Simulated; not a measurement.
# Sr4Au4Bi4, r2SCAN: a self-consistent calculation at fixed positions

Program: an electronic-structure code (development build), plane waves with its own PAW datasets. The cell is disordered. It was generated, and needn't be a real material.

## Input

Lengths are in Å, energies in eV and positions fractional. Keys for the starting density, mixing and convergence are left out.

```yaml
crystal:
  lattice:
    - [8.124913, -1.077899, -0.007351]
    - [0.437146, 8.367773, 1.143519]
    - [0.138861, 0.435002, 5.652595]
  atoms:
    - { symbol: Sr, position: [0.87587, 0.188668, 0.815717] }
    - { symbol: Sr, position: [0.37484, 0.473385, 0.406052] }
    - { symbol: Sr, position: [0.427712, 0.785317, 0.793812] }
    - { symbol: Sr, position: [0.931899, 0.545591, 0.326454] }
    - { symbol: Au, position: [0.688517, 0.830094, 0.340083] }
    - { symbol: Au, position: [0.120972, 0.509353, 0.834757] }
    - { symbol: Au, position: [0.212181, 0.098697, 0.558759] }
    - { symbol: Au, position: [0.462514, 0.152424, 0.893795] }
    - { symbol: Bi, position: [0.178013, 0.908996, 0.175648] }
    - { symbol: Bi, position: [0.638569, 0.459644, 0.958838] }
    - { symbol: Bi, position: [0.565851, 0.140643, 0.395531] }
    - { symbol: Bi, position: [0.902077, 0.800251, 0.792675] }
kpoints:
  mp_grid: { grid: [3, 3, 3], shift: [0.0, 0.5, 0.0] }
magnetization:
  spin_polarized: false
scf:
  occupations: { method: fermi_dirac, width: 0.016 }
  lower_state_search: "off"
hamiltonian:
  pseudopotentials: { kind: paw }
  xc: r2scan
basis:
  ecutwfc: 500
```

## Result

- Free energy: -116523.6202 eV per cell, -9710.3017 eV per atom (its zero depends on the PAW datasets)
- Energy extrapolated to zero smearing: -116523.6186 eV per cell
- Valence electrons: 176
- k-points at the start of the run: 14
- Spin: not polarised

Electrons near each atom are the smooth valence density's integral over a sphere (radii in Å: Sr 1.40, Au 1.40, Bi 1.40). The spheres may overlap, only waves up to 11 Å⁻¹ are summed, and the values aren't ionic charges.

| Atom | Electrons |
|---|---|
| Sr 1 | 7.99 |
| Sr 2 | 7.99 |
| Sr 3 | 8.01 |
| Sr 4 | 8.03 |
| Au 5 | 17.77 |
| Au 6 | 17.83 |
| Au 7 | 17.79 |
| Au 8 | 17.82 |
| Bi 9 | 12.80 |
| Bi 10 | 12.94 |
| Bi 11 | 12.87 |
| Bi 12 | 12.81 |

Long-wave Fourier components of the smooth valence density, as the integral over the cell of the density times exp(-iG·r), in electrons:

| h k l | d, Å | Re | Im |
|---|---|---|---|
| 0 1 0 | 8.236 | 14.9 | -0.40 |
| 1 0 0 | 8.167 | -10.9 | -5.95 |
| 1 -1 0 | 6.058 | -0.18 | -27.0 |
| 1 1 0 | 5.570 | -27.0 | 14.3 |
| 0 0 1 | 5.540 | 3.40 | 16.2 |
| 0 1 1 | 5.132 | -5.02 | -7.86 |
| 1 0 1 | 4.652 | 13.3 | 15.0 |
| 1 0 -1 | 4.520 | -11.8 | -7.41 |
| 1 -1 -1 | 4.392 | -14.0 | -7.27 |
| 1 1 1 | 4.300 | 10.2 | 2.56 |
| 0 1 -1 | 4.200 | -29.4 | 8.86 |
| 0 2 0 | 4.118 | 10.5 | -9.38 |
| 2 0 0 | 4.083 | 0.44 | -19.4 |
| 1 -1 1 | 3.839 | -17.1 | -17.0 |

This state isn't known to be the ground state.
